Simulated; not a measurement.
# Pt8Ho4, PBE: a self-consistent calculation at fixed positions

Program: an electronic-structure code (development build), plane waves with its own PAW datasets. The cell matches entry 1523545 of the Crystallography Open Database, at 0.967 times its volume per atom.

## Input

Lengths are in Å, energies in eV and positions fractional. Keys for the starting density, mixing and convergence are left out.

```yaml
crystal:
  lattice:
    - [3.7534144, 3.7534144, 7.5068288]
    - [7.5068288, 3.7534144, 3.7534144]
    - [3.7534144, 7.5068288, 3.7534144]
  atoms:
    - { symbol: Pt, position: [0.3125, 0.3125, 0.3125] }
    - { symbol: Pt, position: [0.8125, 0.8125, 0.8125] }
    - { symbol: Pt, position: [0.0625, 0.5625, 0.0625] }
    - { symbol: Pt, position: [0.5625, 0.0625, 0.5625] }
    - { symbol: Pt, position: [0.0625, 0.5625, 0.5625] }
    - { symbol: Pt, position: [0.5625, 0.0625, 0.0625] }
    - { symbol: Pt, position: [0.0625, 0.0625, 0.5625] }
    - { symbol: Pt, position: [0.5625, 0.5625, 0.0625] }
    - { symbol: Ho, position: [0.0, 0.0, 0.0], spin: 4.0 }
    - { symbol: Ho, position: [0.5, 0.5, 0.5], spin: -4.0 }
    - { symbol: Ho, position: [0.125, 0.125, 0.125], spin: 4.0 }
    - { symbol: Ho, position: [0.625, 0.625, 0.625], spin: -4.0 }
kpoints:
  mp_grid: { grid: [4, 4, 4], shift: [0.5, 0.5, 0.5] }
magnetization:
  spin_polarized: true
scf:
  occupations: { method: gaussian, width: 0.0254 }
hamiltonian:
  pseudopotentials: { kind: paw }
  xc: pbe
basis:
  ecutwfc: 420
```

## Result

- Free energy: -145473.4498 eV per cell, -12122.7875 eV per atom (its zero depends on the PAW datasets)
- Energy extrapolated to zero smearing: -145473.4465 eV per cell
- Valence electrons: 228
- k-points at the start of the run: 32 (the crystal's symmetry wasn't imposed)
- Spin: collinear

Electrons near each atom are the smooth valence density's integral over a sphere (radii in Å: Pt 1.40, Ho 1.40). The spheres may overlap, only waves up to 11 Å⁻¹ are summed, and the values aren't ionic charges. The spin moments are the program's own, from other spheres that don't overlap.

| Atom | Electrons | Spin moment, μB |
|---|---|---|
| Pt 1 | 17.27 | 0.00 |
| Pt 2 | 17.27 | 0.00 |
| Pt 3 | 17.28 | 0.00 |
| Pt 4 | 17.28 | 0.00 |
| Pt 5 | 17.28 | 0.00 |
| Pt 6 | 17.28 | 0.00 |
| Pt 7 | 17.28 | 0.00 |
| Pt 8 | 17.28 | 0.00 |
| Ho 9 | 18.99 | 3.60 |
| Ho 10 | 18.99 | -3.60 |
| Ho 11 | 18.99 | 3.60 |
| Ho 12 | 18.99 | -3.60 |

Long-wave Fourier components of the smooth valence density, as its integral over the cell times exp(-iG·r), in electrons:

| h k l | d, Å | Re | Im |
|---|---|---|---|
| 2 2 2 | 4.334 | -6.57 | -6.57 |
| 0 1 1 | 4.334 | -6.57 | 6.57 |
| 1 0 1 | 4.334 | -6.57 | 6.57 |
| 1 1 0 | 4.334 | -6.57 | 6.57 |
| 3 3 2 | 2.654 | 49.1 | 0.00 |
| 0 1 -1 | 2.654 | 49.1 | 0.00 |
| 1 -1 0 | 2.654 | 49.1 | 0.00 |
| 2 3 3 | 2.654 | 49.1 | 0.00 |
| 1 0 -1 | 2.654 | 49.1 | 0.00 |
| 3 2 3 | 2.654 | 49.1 | 0.00 |
| 0 2 0 | 2.263 | 43.5 | -43.5 |
| 1 3 2 | 2.263 | 43.5 | 43.5 |
| 3 4 3 | 2.263 | 43.5 | -43.5 |
| 2 3 1 | 2.263 | 43.4 | 43.4 |

This state isn't known to be the ground state. An open f shell has many self-consistent states, and a run often ends in a higher one.
